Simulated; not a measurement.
# Li4O8H12Zn, PBEsol: a self-consistent calculation at fixed positions

Program: an electronic-structure code (development build), plane waves with its own PAW datasets. The cell is a crystal's, with a point defect. It was generated, and needn't be a real material.

## Input

Lengths are in Å, energies in eV and positions fractional. Keys for the starting density, mixing and convergence are left out.

```yaml
crystal:
  lattice:
    - [3.776513, 4.344184, -0.123646]
    - [2.623216, -4.402682, 3.245932]
    - [2.263374, 0.155583, -6.32429]
  atoms:
    - { symbol: Li, position: [0.347847, 0.661861, 0.076008] }
    - { symbol: Li, position: [0.329156, 0.65898, 0.58027] }
    - { symbol: Li, position: [0.663405, 0.323379, 0.413454] }
    - { symbol: Li, position: [0.63283, 0.331934, 0.927363] }
    - { symbol: O, position: [0.279739, 0.291042, 0.432964] }
    - { symbol: O, position: [0.301039, 0.280517, 0.929465] }
    - { symbol: O, position: [0.711942, 0.713122, 0.061463] }
    - { symbol: O, position: [0.716762, 0.716183, 0.556415] }
    - { symbol: O, position: [0.203528, 0.809786, 0.882341] }
    - { symbol: O, position: [0.211488, 0.799129, 0.394393] }
    - { symbol: O, position: [0.782078, 0.186684, 0.602707] }
    - { symbol: O, position: [0.798308, 0.205154, 0.106201] }
    - { symbol: H, position: [0.251589, 0.247698, 0.274389] }
    - { symbol: H, position: [0.247789, 0.25385, 0.801878] }
    - { symbol: H, position: [0.732938, 0.728198, 0.205623] }
    - { symbol: H, position: [0.736699, 0.760577, 0.722593] }
    - { symbol: H, position: [0.243172, 0.986222, 0.431283] }
    - { symbol: H, position: [0.235484, 0.993705, 0.936979] }
    - { symbol: H, position: [0.02098, 0.772086, 0.936597] }
    - { symbol: H, position: [0.01484, 0.755405, 0.447909] }
    - { symbol: H, position: [0.746293, 0.038517, 0.080652] }
    - { symbol: H, position: [0.76581, 0.028055, 0.57992] }
    - { symbol: H, position: [0.954523, 0.262846, 0.566266] }
    - { symbol: H, position: [0.957623, 0.244485, 0.06919] }
    - { symbol: Zn, position: [0.066143, 0.064296, 0.648664] }
kpoints:
  mp_grid: { grid: [4, 3, 3], shift: [0.5, 0.0, 0.5] }
magnetization:
  spin_polarized: false
scf:
  occupations: { method: fermi_dirac }
  lower_state_search: "off"
hamiltonian:
  pseudopotentials: { kind: paw }
  xc: pbesol
basis:
  ecutwfc: 420
```

## Result

- Free energy: -8770.8409 eV per cell, -350.8336 eV per atom (its zero depends on the PAW datasets)
- Energy extrapolated to zero smearing: -8770.8407 eV per cell
- Valence electrons: 84
- k-points at the start of the run: 18
- Spin: not polarised

Electrons near each atom are the smooth valence density's integral over a sphere (radii in Å: Li 1.40, O 0.95, H 0.66, Zn 1.40). The spheres may overlap, only waves up to 11 Å⁻¹ are summed, and the values aren't ionic charges.

| Atom | Electrons |
|---|---|
| Li 1 | 3.09 |
| Li 2 | 3.28 |
| Li 3 | 3.14 |
| Li 4 | 3.39 |
| O 5 | 5.74 |
| O 6 | 5.87 |
| O 7 | 5.80 |
| O 8 | 5.71 |
| O 9 | 5.95 |
| O 10 | 5.92 |
| O 11 | 6.11 |
| O 12 | 6.14 |
| H 13 | 0.88 |
| H 14 | 1.26 |
| H 15 | 1.04 |
| H 16 | 0.82 |
| H 17 | 0.97 |
| H 18 | 0.95 |
| H 19 | 0.95 |
| H 20 | 0.83 |
| H 21 | 1.14 |
| H 22 | 1.28 |
| H 23 | 1.04 |
| H 24 | 1.33 |
| Zn 25 | 12.02 |

Long-wave Fourier components of the smooth valence density, as its integral over the cell times exp(-iG·r), in electrons:

| h k l | d, Å | Re | Im |
|---|---|---|---|
| 0 0 1 | 6.134 | -6.42 | 8.87 |
| 0 1 0 | 5.511 | 10.4 | -4.59 |
| 1 0 0 | 5.450 | 7.62 | -4.20 |
| 0 1 -1 | 4.990 | -8.60 | -6.93 |
| 1 0 1 | 4.481 | -2.14 | 9.79 |
| 1 -1 1 | 4.467 | -3.75 | 7.00 |
| 1 -1 0 | 4.331 | 12.2 | -0.54 |
| 1 0 -1 | 3.761 | -9.76 | -4.42 |
| 0 1 1 | 3.561 | -2.61 | 9.27 |
| 1 1 0 | 3.539 | 14.9 | -5.85 |
| 1 1 -1 | 3.202 | -7.34 | -1.91 |
| 1 -1 2 | 3.161 | 22.5 | -7.10 |
| 0 1 -2 | 3.153 | -2.53 | 8.66 |
| 0 0 2 | 3.067 | 19.0 | -7.39 |

This state isn't known to be the ground state.
